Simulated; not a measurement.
# Na2Br2, r2SCAN: a self-consistent calculation at fixed positions

Program: an electronic-structure code (development build), plane waves with its own PAW datasets. The cell is strained, with displaced atoms. It was generated, and needn't be a real material.

## Input

Lengths are in Å, energies in eV and positions fractional. Keys for the starting density, mixing and convergence are left out.

```yaml
crystal:
  lattice:
    - [-2.977261, -0.0219, 3.144129]
    - [2.702585, 0.024562, 2.869452]
    - [0.046462, 6.157753, 0.002663]
  atoms:
    - { symbol: Na, position: [0.985723, 0.991002, 0.011076] }
    - { symbol: Na, position: [0.501037, 0.495475, 0.498927] }
    - { symbol: Br, position: [0.008737, 0.011806, 0.506242] }
    - { symbol: Br, position: [0.50561, 0.507293, 0.999916] }
kpoints:
  mp_grid: { grid: [4, 5, 3], shift: [0.0, 0.0, 0.0] }
magnetization:
  spin_polarized: false
scf:
  occupations: { method: fermi_dirac }
  lower_state_search: "off"
hamiltonian:
  pseudopotentials: { kind: paw }
  xc: r2scan
basis:
  ecutwfc: 500
```

## Result

- Free energy: -8570.0788 eV per cell, -2142.5197 eV per atom (its zero depends on the PAW datasets)
- Energy extrapolated to zero smearing: -8570.0788 eV per cell
- Valence electrons: 32
- k-points at the start of the run: 31
- Spin: not polarised

Electrons near each atom are the smooth valence density's integral over a sphere (radii in Å: Na 1.40, Br 1.40). The spheres may overlap, only waves up to 11 Å⁻¹ are summed, and the values aren't ionic charges.

| Atom | Electrons |
|---|---|
| Na 1 | 8.23 |
| Na 2 | 8.23 |
| Br 3 | 6.15 |
| Br 4 | 6.15 |

Long-wave Fourier components of the smooth valence density, as the integral over the cell of the density times exp(-iG·r), in electrons:

| h k l | d, Å | Re | Im |
|---|---|---|---|
| 0 0 1 | 6.157 | -0.01 | -0.38 |
| 1 0 0 | 4.323 | -0.03 | 0.63 |
| 0 1 0 | 3.935 | -0.02 | 0.08 |
| 1 0 -1 | 3.556 | 6.39 | 1.23 |
| 1 0 1 | 3.520 | 6.55 | 0.64 |
| 0 1 1 | 3.334 | 6.90 | 0.71 |
| 0 1 -1 | 3.297 | 6.90 | 1.30 |
| 0 0 2 | 3.079 | 19.5 | -1.08 |
| 1 1 0 | 2.997 | 19.0 | 0.51 |
| 1 -1 0 | 2.830 | 18.1 | 0.06 |
| 1 1 1 | 2.697 | 0.01 | 0.49 |
| 1 1 -1 | 2.692 | -0.14 | 1.29 |
| 1 -1 -1 | 2.587 | -0.02 | 0.81 |
| 1 0 -2 | 2.520 | -0.16 | 1.64 |

This state isn't known to be the ground state.
